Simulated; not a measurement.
# O8Lu2I4, PBE: a self-consistent calculation at fixed positions

Program: an electronic-structure code (development build), plane waves with its own PAW datasets. The cell is a known structure type with other elements put in, then strained and with its atoms displaced. It was generated, and needn't be a real material.

## Input

Lengths are in Å, energies in eV and positions fractional. Keys for the starting density, mixing and convergence are left out.

```yaml
crystal:
  lattice:
    - [0.017954, 5.347612, 5.437611]
    - [5.41827, -0.098425, 5.55399]
    - [5.371528, 5.41725, -0.051683]
  atoms:
    - { symbol: O, position: [0.272404, 0.262104, 0.264243] }
    - { symbol: O, position: [0.287765, 0.730445, 0.740859] }
    - { symbol: O, position: [0.268034, 0.269362, 0.696489] }
    - { symbol: O, position: [0.739798, 0.28212, 0.737672] }
    - { symbol: O, position: [0.717284, 0.258629, 0.256532] }
    - { symbol: O, position: [0.742501, 0.729203, 0.744899] }
    - { symbol: O, position: [0.250812, 0.719878, 0.263601] }
    - { symbol: O, position: [0.740087, 0.736774, 0.27623] }
    - { symbol: Lu, position: [0.365282, 0.384771, 0.366632] }
    - { symbol: Lu, position: [0.630607, 0.626172, 0.625641] }
    - { symbol: I, position: [0.99571, 0.00562, 0.004466] }
    - { symbol: I, position: [0.506889, 0.994291, 0.008727] }
    - { symbol: I, position: [0.010577, 0.003463, 0.482153] }
    - { symbol: I, position: [0.99744, 0.495625, 0.000501] }
kpoints:
  mp_grid: { grid: [3, 3, 3], shift: [0.5, 0.0, 0.0] }
magnetization:
  spin_polarized: false
scf:
  occupations: { method: fermi_dirac }
  lower_state_search: "off"
hamiltonian:
  pseudopotentials: { kind: paw }
  xc: pbe
basis:
  ecutwfc: 420
```

## Result

- Free energy: -64039.5757 eV per cell, -4574.2554 eV per atom (its zero depends on the PAW datasets)
- Energy extrapolated to zero smearing: -64039.2205 eV per cell
- Valence electrons: 166
- k-points at the start of the run: 14
- Spin: not polarised

Electrons near each atom are the smooth valence density's integral over a sphere (radii in Å: O 0.95, Lu 1.40, I 1.40). The spheres may overlap, only waves up to 11 Å⁻¹ are summed, and the values aren't ionic charges.

| Atom | Electrons |
|---|---|
| O 1 | 5.48 |
| O 2 | 5.41 |
| O 3 | 5.42 |
| O 4 | 5.39 |
| O 5 | 5.40 |
| O 6 | 5.44 |
| O 7 | 5.41 |
| O 8 | 5.39 |
| Lu 9 | 23.31 |
| Lu 10 | 23.11 |
| I 11 | 14.63 |
| I 12 | 14.64 |
| I 13 | 14.64 |
| I 14 | 14.63 |

Long-wave Fourier components of the smooth valence density, as its integral over the cell times exp(-iG·r), in electrons:

| h k l | d, Å | Re | Im |
|---|---|---|---|
| 0 1 0 | 6.387 | -8.58 | 0.32 |
| 0 0 1 | 6.315 | -6.24 | -3.82 |
| 1 1 1 | 6.237 | 9.21 | -0.56 |
| 1 0 0 | 6.210 | -5.69 | -0.07 |
| 1 1 0 | 5.519 | -0.81 | -0.64 |
| 1 0 1 | 5.430 | -3.32 | 1.93 |
| 0 1 1 | 5.386 | 0.00 | -2.55 |
| 0 1 -1 | 3.931 | 40.1 | 1.85 |
| 1 2 1 | 3.877 | -39.9 | 0.54 |
| 1 -1 0 | 3.833 | 39.4 | 2.42 |
| 1 0 -1 | 3.832 | 39.9 | 3.88 |
| 1 1 2 | 3.814 | -39.5 | 0.73 |
| 2 1 1 | 3.813 | -39.6 | -3.59 |
| 1 2 0 | 3.357 | 49.9 | -2.78 |

This state isn't known to be the ground state.
